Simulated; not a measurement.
# STe3La2, PBE: a self-consistent calculation at fixed positions

Program: an electronic-structure code (development build), plane waves with its own PAW datasets. The cell is a crystal's, with a point defect. It was generated, and needn't be a real material.

## Input

Lengths are in Å, energies in eV and positions fractional. Keys for the starting density, mixing and convergence are left out.

```yaml
crystal:
  lattice:
    - [4.311236, 0.017102, 0.00969]
    - [0.017102, 4.371266, 0.0879]
    - [0.019516, 0.177035, 9.321166]
  atoms:
    - { symbol: S, position: [0.10607, 0.098974, 0.011538] }
    - { symbol: Te, position: [0.486087, 0.533894, 0.974319] }
    - { symbol: Te, position: [0.495931, 0.064083, 0.6175] }
    - { symbol: Te, position: [0.005416, 0.478601, 0.364] }
    - { symbol: La, position: [0.437755, 0.053536, 0.320094] }
    - { symbol: La, position: [0.921839, 0.392187, 0.734385] }
kpoints:
  mp_grid: { grid: [4, 4, 2], shift: [0.0, 0.5, 0.5] }
magnetization:
  spin_polarized: false
scf:
  occupations: { method: gaussian, width: 0.177 }
  lower_state_search: "off"
hamiltonian:
  pseudopotentials: { kind: paw }
  xc: pbe
basis:
  ecutwfc: 420
```

## Result

- Free energy: -34346.3389 eV per cell, -5724.3898 eV per atom (its zero depends on the PAW datasets)
- Energy extrapolated to zero smearing: -34346.3170 eV per cell
- Valence electrons: 76
- k-points at the start of the run: 16
- Spin: not polarised

Electrons near each atom are the smooth valence density's integral over a sphere (radii in Å: S 1.32, Te 1.40, La 1.40). The spheres may overlap, only waves up to 11 Å⁻¹ are summed, and the values aren't ionic charges.

| Atom | Electrons |
|---|---|
| S 1 | 5.21 |
| Te 2 | 14.11 |
| Te 3 | 14.49 |
| Te 4 | 14.38 |
| La 5 | 8.39 |
| La 6 | 8.40 |

Long-wave Fourier components of the smooth valence density, as its integral over the cell times exp(-iG·r), in electrons:

| h k l | d, Å | Re | Im |
|---|---|---|---|
| 0 0 1 | 9.316 | -5.71 | 1.67 |
| 0 0 2 | 4.658 | 4.49 | 7.31 |
| 0 1 0 | 4.369 | -8.37 | -12.6 |
| 1 0 0 | 4.311 | -9.07 | -3.71 |
| 0 1 1 | 4.016 | -7.09 | 10.1 |
| 1 0 1 | 3.919 | -10.4 | -10.7 |
| 1 0 -1 | 3.906 | -0.63 | 6.48 |
| 0 1 -1 | 3.897 | -13.5 | 1.47 |
| 0 1 2 | 3.250 | -6.73 | -14.7 |
| 1 0 2 | 3.170 | -8.65 | 8.83 |
| 1 0 -2 | 3.157 | -12.3 | -15.7 |
| 0 1 -2 | 3.126 | -0.97 | 21.9 |
| 0 0 3 | 3.105 | 30.5 | 3.32 |
| 1 1 0 | 3.080 | -14.0 | -5.43 |

This state isn't known to be the ground state.
